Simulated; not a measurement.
# B4COCl6, a composed functional: a self-consistent calculation at fixed positions

Program: an electronic-structure code (development build), plane waves with its own PAW datasets. The cell is strained, with displaced atoms. It was generated, and needn't be a real material.

## Input

Lengths are in Å, energies in eV and positions fractional. Keys for the starting density, mixing and convergence are left out.

```yaml
crystal:
  lattice:
    - [5.499926, 3.324008, 2.612896]
    - [-5.409884, 3.156055, 2.628167]
    - [-0.100431, -6.500325, 2.646323]
  atoms:
    - { symbol: B, position: [0.287371, 0.293509, 0.294027] }
    - { symbol: B, position: [0.316615, 0.331776, 0.068715] }
    - { symbol: B, position: [0.059305, 0.311655, 0.310053] }
    - { symbol: B, position: [0.319081, 0.06041, 0.316662] }
    - { symbol: C, position: [0.50045, 0.496926, 0.502911] }
    - { symbol: O, position: [0.654058, 0.653725, 0.646597] }
    - { symbol: Cl, position: [0.115102, 0.119908, 0.799444] }
    - { symbol: Cl, position: [0.79375, 0.114749, 0.115905] }
    - { symbol: Cl, position: [0.118887, 0.804024, 0.121476] }
    - { symbol: Cl, position: [0.538532, 0.539586, 0.077548] }
    - { symbol: Cl, position: [0.07515, 0.537816, 0.53443] }
    - { symbol: Cl, position: [0.531701, 0.07467, 0.536201] }
kpoints:
  mp_grid: { grid: [3, 3, 3], shift: [0.5, 0.0, 0.5] }
magnetization:
  spin_polarized: false
scf:
  occupations: { method: fermi_dirac }
  lower_state_search: "off"
hamiltonian:
  pseudopotentials: { kind: paw }
  xc: { exchange: r2scan, correlation: pbe }
basis:
  ecutwfc: 500
```

## Result

- Free energy: -7954.9422 eV per cell, -662.9119 eV per atom (its zero depends on the PAW datasets)
- Energy extrapolated to zero smearing: -7954.9422 eV per cell
- Valence electrons: 64
- k-points at the start of the run: 14
- Spin: not polarised

Electrons near each atom are the smooth valence density's integral over a sphere (radii in Å: B 1.15, C 1.06, O 0.95, Cl 1.28). The spheres may overlap, only waves up to 11 Å⁻¹ are summed, and the values aren't ionic charges.

| Atom | Electrons |
|---|---|
| B 1 | 3.63 |
| B 2 | 3.08 |
| B 3 | 3.16 |
| B 4 | 3.36 |
| C 5 | 4.55 |
| O 6 | 5.89 |
| Cl 7 | 6.31 |
| Cl 8 | 6.35 |
| Cl 9 | 6.38 |
| Cl 10 | 6.36 |
| Cl 11 | 6.33 |
| Cl 12 | 6.40 |

Long-wave Fourier components of the smooth valence density, as its integral over the cell times exp(-iG·r), in electrons:

| h k l | d, Å | Re | Im |
|---|---|---|---|
| 0 0 1 | 6.144 | -2.86 | -5.84 |
| 1 0 0 | 6.090 | -2.61 | -5.40 |
| 0 1 0 | 6.040 | -2.44 | -5.21 |
| 1 0 -1 | 5.654 | 8.93 | 0.07 |
| 0 1 -1 | 5.505 | 8.60 | -0.16 |
| 1 -1 0 | 5.453 | 8.76 | 0.14 |
| 1 1 -1 | 4.133 | 7.92 | 4.60 |
| 1 -1 -1 | 4.122 | 7.52 | -3.86 |
| 1 -1 1 | 4.036 | 7.21 | 4.89 |
| 0 1 1 | 3.656 | 1.54 | -0.95 |
| 1 1 0 | 3.649 | 1.08 | -0.95 |
| 1 0 1 | 3.637 | 1.15 | -0.55 |
| 1 0 -2 | 3.360 | -14.7 | -1.48 |
| 2 0 -1 | 3.333 | -13.8 | 1.00 |

This state isn't known to be the ground state.
